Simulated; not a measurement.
# Zn2P2YbSe2Na2Cu2, PBE: a self-consistent calculation at fixed positions

Program: an electronic-structure code (development build), plane waves with its own PAW datasets. The cell is a stack of two films. It was generated, and needn't be a real material.

## Input

Lengths are in Å, energies in eV and positions fractional. Keys for the starting density, mixing and convergence are left out.

```yaml
crystal:
  lattice:
    - [4.087909, 0.048558, 0.039443]
    - [-0.080964, -6.866369, -0.087776]
    - [0.081933, 0.109354, 8.504547]
  atoms:
    - { symbol: Zn, position: [0.071861, 0.797681, 0.191333] }
    - { symbol: Zn, position: [0.571248, 0.540636, 0.336221] }
    - { symbol: P, position: [0.086707, 0.418811, 0.198248] }
    - { symbol: P, position: [0.605008, 0.904208, 0.343699] }
    - { symbol: Yb, position: [0.566383, 0.171366, 0.074675] }
    - { symbol: Se, position: [0.758127, 0.922212, 0.585324] }
    - { symbol: Se, position: [0.17783, 0.455844, 0.842242] }
    - { symbol: Na, position: [0.731635, 0.365285, 0.575542] }
    - { symbol: Na, position: [0.191548, 0.0424, 0.834257] }
    - { symbol: Cu, position: [0.175136, 0.712617, 0.603029] }
    - { symbol: Cu, position: [0.743962, 0.727435, 0.848135] }
kpoints:
  mp_grid: { grid: [5, 3, 2], shift: [0.0, 0.5, 0.0] }
magnetization:
  spin_polarized: false
scf:
  occupations: { method: fermi_dirac }
  lower_state_search: "off"
hamiltonian:
  pseudopotentials: { kind: paw }
  xc: pbe
basis:
  ecutwfc: 420
```

## Result

- Free energy: -49106.4932 eV per cell, -4464.2267 eV per atom (its zero depends on the PAW datasets)
- Energy extrapolated to zero smearing: -49106.4102 eV per cell
- Valence electrons: 146
- k-points at the start of the run: 16
- Spin: not polarised

Electrons near each atom are the smooth valence density's integral over a sphere (radii in Å: Zn 1.40, P 1.39, Yb 1.40, Se 1.40, Na 1.40, Cu 1.40). The spheres may overlap, only waves up to 11 Å⁻¹ are summed, and the values aren't ionic charges.

| Atom | Electrons |
|---|---|
| Zn 1 | 11.14 |
| Zn 2 | 11.26 |
| P 3 | 4.44 |
| P 4 | 4.71 |
| Yb 5 | 22.03 |
| Se 6 | 15.30 |
| Se 7 | 14.95 |
| Na 8 | 8.31 |
| Na 9 | 8.38 |
| Cu 10 | 18.43 |
| Cu 11 | 18.21 |

Long-wave Fourier components of the smooth valence density, as its integral over the cell times exp(-iG·r), in electrons:

| h k l | d, Å | Re | Im |
|---|---|---|---|
| 0 0 1 | 8.501 | 5.37 | 19.1 |
| 0 1 0 | 6.863 | -2.72 | 24.1 |
| 0 1 -1 | 5.407 | 21.2 | -19.4 |
| 0 1 1 | 5.275 | -11.6 | -26.0 |
| 0 0 2 | 4.251 | -3.47 | -11.9 |
| 1 0 0 | 4.087 | -2.23 | 11.3 |
| 1 0 1 | 3.711 | -3.20 | 12.9 |
| 1 0 -1 | 3.656 | -11.5 | -21.0 |
| 0 1 -2 | 3.655 | 17.4 | 6.72 |
| 0 1 2 | 3.574 | 5.81 | -37.7 |
| 1 -1 0 | 3.548 | -4.54 | -11.4 |
| 1 1 0 | 3.476 | -2.90 | 34.5 |
| 0 2 0 | 3.432 | -13.9 | -1.71 |
| 1 -1 1 | 3.309 | -11.7 | -3.11 |

This state isn't known to be the ground state.
